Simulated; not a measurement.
# CrSrO3, a composed functional: a self-consistent calculation at fixed positions

Program: an electronic-structure code (development build), plane waves with its own PAW datasets. The cell is a known structure type with other elements put in, at an estimated volume. It was generated, and needn't be a real material.

## Input

Lengths are in Å, energies in eV and positions fractional. Keys for the starting density, mixing and convergence are left out.

```yaml
crystal:
  lattice:
    - [4.07425692, 0.0, 0.0]
    - [0.0, 4.07425692, 0.0]
    - [0.0, 0.0, 4.07425692]
  atoms:
    - { symbol: Cr, position: [0.0, 0.0, 0.0], spin: 3.0 }
    - { symbol: Sr, position: [0.5, 0.5, 0.5] }
    - { symbol: O, position: [0.5, 0.0, 0.0] }
    - { symbol: O, position: [0.0, 0.5, 0.0] }
    - { symbol: O, position: [0.0, 0.0, 0.5] }
kpoints:
  mp_grid: { grid: [5, 5, 5], shift: [0, 0, 0] }
magnetization:
  spin_polarized: true
scf:
  occupations: { method: fermi_dirac }
hamiltonian:
  pseudopotentials: { kind: paw }
  xc: { exchange: pbesol, correlation: pbesol, exx: { coeff: 0.389 } }
basis:
  ecutwfc: 420
```

## Result

- Free energy: -8573.8081 eV per cell, -1714.7616 eV per atom (its zero depends on the PAW datasets)
- Energy extrapolated to zero smearing: -8573.8081 eV per cell
- Valence electrons: 42
- k-points at the start of the run: 10
- Spin: collinear
- Total spin moment of the cell: about 2.0 μB

Electrons near each atom are the smooth valence density's integral over a sphere (radii in Å: Cr 1.40, Sr 1.40, O 0.95). The spheres may overlap, only waves up to 11 Å⁻¹ are summed, and the values aren't ionic charges. The spin moments are the program's own, from other spheres that don't overlap.

| Atom | Electrons | Spin moment, μB |
|---|---|---|
| Cr 1 | 13.59 | 2.46 |
| Sr 2 | 7.94 | 0.00 |
| O 3 | 5.50 | -0.75 |
| O 4 | 5.69 | -0.01 |
| O 5 | 5.69 | -0.01 |

Long-wave Fourier components of the smooth valence density, as its integral over the cell times exp(-iG·r), in electrons:

| h k l | d, Å | Re | Im |
|---|---|---|---|
| 0 0 1 | 4.074 | 9.60 | 0.00 |
| 0 1 0 | 4.074 | 9.60 | 0.00 |
| 1 0 0 | 4.074 | 10.2 | 0.00 |
| 0 1 1 | 2.881 | 8.84 | 0.00 |
| 0 1 -1 | 2.881 | 8.57 | 0.00 |
| 1 0 1 | 2.881 | 9.03 | 0.00 |
| 1 0 -1 | 2.881 | 9.03 | 0.00 |
| 1 1 0 | 2.881 | 9.03 | 0.00 |
| 1 -1 0 | 2.881 | 9.03 | 0.00 |
| 1 1 1 | 2.352 | -6.70 | 0.00 |
| 1 1 -1 | 2.352 | -6.46 | 0.00 |
| 1 -1 1 | 2.352 | -6.46 | 0.00 |
| 1 -1 -1 | 2.352 | -6.70 | 0.00 |
| 0 0 2 | 2.037 | 18.4 | 0.00 |

This state isn't known to be the ground state.
